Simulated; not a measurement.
# Te4Pr2Se2, a composed functional: a self-consistent calculation at fixed positions

Program: an electronic-structure code (development build), plane waves with its own PAW datasets. The cell is strained, with displaced atoms. It was generated, and needn't be a real material.

## Input

Lengths are in Å, energies in eV and positions fractional. Keys for the starting density, mixing and convergence are left out.

```yaml
crystal:
  lattice:
    - [4.430252, -0.079403, 0.006773]
    - [2.44862, -12.680957, -0.16203]
    - [-0.006772, -0.056239, -4.370569]
  atoms:
    - { symbol: Te, position: [0.591262, 0.860437, 0.806335] }
    - { symbol: Te, position: [0.433995, 0.148131, 0.174518] }
    - { symbol: Te, position: [0.976654, 0.145543, 0.767987] }
    - { symbol: Te, position: [0.016857, 0.841079, 0.212775] }
    - { symbol: Pr, position: [0.184535, 0.672939, 0.71907] }
    - { symbol: Pr, position: [0.857404, 0.37063, 0.267929] }
    - { symbol: Se, position: [0.251505, 0.421246, 0.773012] }
    - { symbol: Se, position: [0.710102, 0.591022, 0.196929] }
kpoints:
  mp_grid: { grid: [4, 2, 4], shift: [0.0, 0.0, 0.0] }
magnetization:
  spin_polarized: false
scf:
  occupations: { method: fermi_dirac }
  lower_state_search: standard
hamiltonian:
  pseudopotentials: { kind: paw }
  xc: { exchange: r2scan, correlation: pbe }
basis:
  ecutwfc: 500
```

## Result

- Free energy: -52834.2657 eV per cell, -6604.2832 eV per atom (its zero depends on the PAW datasets)
- Energy extrapolated to zero smearing: -52833.9220 eV per cell
- Valence electrons: 122
- k-points at the start of the run: 20
- Spin: not polarised

Electrons near each atom are the smooth valence density's integral over a sphere (radii in Å: Te 1.40, Pr 1.40, Se 1.40). The spheres may overlap, only waves up to 11 Å⁻¹ are summed, and the values aren't ionic charges.

| Atom | Electrons |
|---|---|
| Te 1 | 14.19 |
| Te 2 | 14.07 |
| Te 3 | 14.07 |
| Te 4 | 14.25 |
| Pr 5 | 10.33 |
| Pr 6 | 10.28 |
| Se 7 | 15.09 |
| Se 8 | 15.11 |

Long-wave Fourier components of the smooth valence density, as its integral over the cell times exp(-iG·r), in electrons:

| h k l | d, Å | Re | Im |
|---|---|---|---|
| 0 1 0 | 12.632 | -4.15 | 3.23 |
| 0 2 0 | 6.316 | -8.11 | 0.30 |
| 1 1 0 | 4.389 | -9.87 | 0.82 |
| 0 0 1 | 4.369 | 17.6 | 1.36 |
| 1 0 0 | 4.335 | 7.82 | 0.59 |
| 0 3 0 | 4.211 | -29.1 | -7.38 |
| 0 1 1 | 4.163 | 6.31 | 3.36 |
| 0 1 -1 | 4.097 | 1.90 | -1.70 |
| 1 2 0 | 3.979 | -3.84 | 7.16 |
| 1 -1 0 | 3.862 | 7.22 | 2.32 |
| 0 2 1 | 3.638 | -7.37 | -0.96 |
| 0 2 -1 | 3.550 | 7.41 | -2.56 |
| 1 3 0 | 3.392 | -21.9 | -9.96 |
| 1 -2 0 | 3.272 | -8.94 | -2.87 |

This state isn't known to be the ground state.
